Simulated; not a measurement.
# Ti2O4, HSE06: a self-consistent calculation at fixed positions

Program: an electronic-structure code (development build), plane waves with its own PAW datasets. The cell matches entry 1530151 of the Crystallography Open Database, at 1.000 times its volume per atom.

## Input

Lengths are in Å, energies in eV and positions fractional. Keys for the starting density, mixing and convergence are left out.

```yaml
crystal:
  lattice:
    - [-1.89, 1.89, 4.755]
    - [1.89, -1.89, 4.755]
    - [1.89, 1.89, -4.755]
  atoms:
    - { symbol: Ti, position: [0.0, 0.0, 0.0], spin: 1.0 }
    - { symbol: Ti, position: [0.75, 0.25, 0.5], spin: 1.0 }
    - { symbol: O, position: [0.1775, 0.1775, 0.0] }
    - { symbol: O, position: [0.9275, 0.4275, 0.5] }
    - { symbol: O, position: [0.5725, 0.0725, 0.5] }
    - { symbol: O, position: [0.8225, 0.8225, 0.0] }
kpoints:
  mp_grid: { grid: [3, 3, 4], shift: [0, 0, 0] }
magnetization:
  spin_polarized: true
scf:
  occupations: { method: cold, width: 0.0351 }
hamiltonian:
  pseudopotentials: { kind: paw }
  xc: hse06
basis:
  ecutwfc: 420
```

## Result

The hybrid ran on the mesh above. Its free energy and density were then corrected to a 5×5×7 mesh, by adding the change that a PBE run showed between the two meshes.

- Free energy: -7271.6154 eV per cell, -1211.9359 eV per atom (its zero depends on the PAW datasets)
- Valence electrons: 48
- k-points at the start of the run: 14
- Spin: collinear, with every site's spin moment under 0.01 μB

Electrons near each atom are the smooth valence density's integral over a sphere (radii in Å: Ti 1.40, O 0.95). The spheres may overlap, only waves up to 11 Å⁻¹ are summed, and the values aren't ionic charges.

| Atom | Electrons |
|---|---|
| Ti 1 | 12.98 |
| Ti 2 | 12.98 |
| O 3 | 5.96 |
| O 4 | 5.96 |
| O 5 | 5.96 |
| O 6 | 5.96 |

Long-wave Fourier components of the smooth valence density, as its integral over the cell times exp(-iG·r), in electrons:

| h k l | d, Å | Re | Im |
|---|---|---|---|
| 1 0 -1 | 3.513 | 12.3 | -12.3 |
| 0 1 0 | 3.513 | 12.3 | -12.3 |
| 0 1 -1 | 3.513 | 12.3 | 12.3 |
| 1 0 0 | 3.513 | 12.3 | 12.3 |
| 2 1 -2 | 2.429 | -1.71 | -1.71 |
| 1 2 -2 | 2.429 | -1.71 | 1.71 |
| 1 2 -1 | 2.429 | -1.71 | -1.71 |
| 2 1 -1 | 2.429 | -1.71 | 1.71 |
| 2 2 -2 | 2.377 | 7.65 | 0.00 |
| 2 0 -1 | 2.330 | 2.33 | 0.00 |
| 0 2 -1 | 2.330 | 2.33 | 0.00 |
| 1 1 0 | 2.330 | 2.33 | 0.00 |
| 1 1 -2 | 2.330 | 2.33 | 0.00 |
| 1 -1 1 | 1.890 | 20.5 | 0.00 |

This state isn't known to be the ground state. A hybrid can settle in a wrong state on a partly filled d or f shell, so these values are doubtful.
